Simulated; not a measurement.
# PdNiPrB2, PBE: a self-consistent calculation at fixed positions

Program: an electronic-structure code (development build), plane waves with its own PAW datasets. The cell is a crystal's, with a point defect. It was generated, and needn't be a real material.

## Input

Lengths are in Å, energies in eV and positions fractional. Keys for the starting density, mixing and convergence are left out.

```yaml
crystal:
  lattice:
    - [0.010541, 3.688552, -0.005298]
    - [3.672698, 0.010541, 0.014191]
    - [1.824454, 1.855955, -4.52129]
  atoms:
    - { symbol: Pd, position: [0.770954, 0.221295, 0.49011] }
    - { symbol: Ni, position: [0.281311, 0.786151, 0.459315] }
    - { symbol: Pr, position: [0.965894, 0.9727, 0.021726] }
    - { symbol: B, position: [0.421719, 0.392848, 0.207565] }
    - { symbol: B, position: [0.598092, 0.62698, 0.788924] }
kpoints:
  mp_grid: { grid: [5, 5, 4], shift: [0.0, 0.0, 0.5] }
magnetization:
  spin_polarized: false
scf:
  occupations: { method: fermi_dirac }
  lower_state_search: "off"
hamiltonian:
  pseudopotentials: { kind: paw }
  xc: pbe
basis:
  ecutwfc: 420
```

## Result

- Free energy: -20059.6339 eV per cell, -4011.9268 eV per atom (its zero depends on the PAW datasets)
- Energy extrapolated to zero smearing: -20059.4792 eV per cell
- Valence electrons: 55
- k-points at the start of the run: 50
- Spin: not polarised

Electrons near each atom are the smooth valence density's integral over a sphere (radii in Å: Pd 1.40, Ni 1.38, Pr 1.40, B 1.15). The spheres may overlap, only waves up to 11 Å⁻¹ are summed, and the values aren't ionic charges.

| Atom | Electrons |
|---|---|
| Pd 1 | 17.80 |
| Ni 2 | 18.10 |
| Pr 3 | 10.73 |
| B 4 | 2.96 |
| B 5 | 2.82 |

Long-wave Fourier components of the smooth valence density, as its integral over the cell times exp(-iG·r), in electrons:

| h k l | d, Å | Re | Im |
|---|---|---|---|
| 0 0 1 | 4.526 | -20.1 | -6.09 |
| 1 0 1 | 3.419 | 2.49 | 2.36 |
| 1 0 0 | 3.412 | 2.50 | 0.09 |
| 0 1 0 | 3.412 | 9.65 | 2.83 |
| 0 1 1 | 3.394 | 1.18 | -1.67 |
| 1 1 1 | 2.610 | -16.3 | 1.80 |
| 1 -1 0 | 2.595 | -15.9 | 2.94 |
| 0 1 -1 | 2.340 | -2.48 | -0.36 |
| 1 0 2 | 2.339 | 7.99 | -2.31 |
| 1 0 -1 | 2.332 | 7.11 | 2.83 |
| 0 1 2 | 2.323 | 3.30 | 2.28 |
| 1 1 0 | 2.264 | 22.6 | -3.13 |
| 0 0 2 | 2.263 | 20.5 | 5.81 |
| 1 -1 1 | 2.259 | 22.8 | 0.77 |

This state isn't known to be the ground state.
